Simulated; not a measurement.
# Mn2O4, PBEsol: a self-consistent calculation at fixed positions

Program: an electronic-structure code (development build), plane waves with its own PAW datasets. The cell is a known structure type with other elements put in, at an estimated volume. It was generated, and needn't be a real material.

## Input

Lengths are in Å, energies in eV and positions fractional. Keys for the starting density, mixing and convergence are left out.

```yaml
crystal:
  lattice:
    - [4.42282626, 0.0, 0.0]
    - [0.0, 4.42282626, 0.0]
    - [0.0, 0.0, 2.90735226]
  atoms:
    - { symbol: Mn, position: [0.0, 0.0, 0.0], spin: 3.0 }
    - { symbol: Mn, position: [0.5, 0.5, 0.5], spin: -3.0 }
    - { symbol: O, position: [0.304, 0.304, 0.0] }
    - { symbol: O, position: [0.696, 0.696, 0.0] }
    - { symbol: O, position: [0.804, 0.196, 0.5] }
    - { symbol: O, position: [0.196, 0.804, 0.5] }
kpoints:
  mp_grid: { grid: [4, 4, 6], shift: [0.5, 0.5, 0.5] }
magnetization:
  spin_polarized: true
scf:
  occupations: { method: fermi_dirac }
hamiltonian:
  pseudopotentials: { kind: paw }
  xc: pbesol
basis:
  ecutwfc: 420
```

## Result

- Free energy: -9981.0870 eV per cell, -1663.5145 eV per atom (its zero depends on the PAW datasets)
- Energy extrapolated to zero smearing: -9981.0652 eV per cell
- Valence electrons: 54
- k-points at the start of the run: 18
- Spin: collinear
- Total spin moment of the cell: about 0.0 μB

Electrons near each atom are the smooth valence density's integral over a sphere (radii in Å: Mn 1.40, O 0.95). The spheres may overlap, only waves up to 11 Å⁻¹ are summed, and the values aren't ionic charges. The spin moments are the program's own, from other spheres that don't overlap.

| Atom | Electrons | Spin moment, μB |
|---|---|---|
| Mn 1 | 15.79 | 2.22 |
| Mn 2 | 15.79 | -2.22 |
| O 3 | 5.69 | -0.04 |
| O 4 | 5.69 | -0.04 |
| O 5 | 5.69 | 0.04 |
| O 6 | 5.69 | 0.04 |

Long-wave Fourier components of the smooth valence density, as its integral over the cell times exp(-iG·r), in electrons:

| h k l | d, Å | Re | Im |
|---|---|---|---|
| 1 1 0 | 3.127 | 22.8 | 0.00 |
| 1 -1 0 | 3.127 | 22.8 | 0.00 |
| 0 1 1 | 2.429 | 12.7 | 0.00 |
| 0 1 -1 | 2.429 | 12.7 | 0.00 |
| 1 0 1 | 2.429 | 12.7 | 0.00 |
| 1 0 -1 | 2.429 | 12.7 | 0.00 |
| 0 2 0 | 2.211 | 5.87 | 0.00 |
| 2 0 0 | 2.211 | 5.87 | 0.00 |
| 1 1 1 | 2.129 | -11.6 | 0.00 |
| 1 1 -1 | 2.129 | -11.6 | 0.00 |
| 1 -1 1 | 2.129 | 11.6 | 0.00 |
| 1 -1 -1 | 2.129 | 11.6 | 0.00 |
| 1 2 0 | 1.978 | 6.99 | 0.00 |
| 1 -2 0 | 1.978 | -6.99 | 0.00 |

This state isn't known to be the ground state.
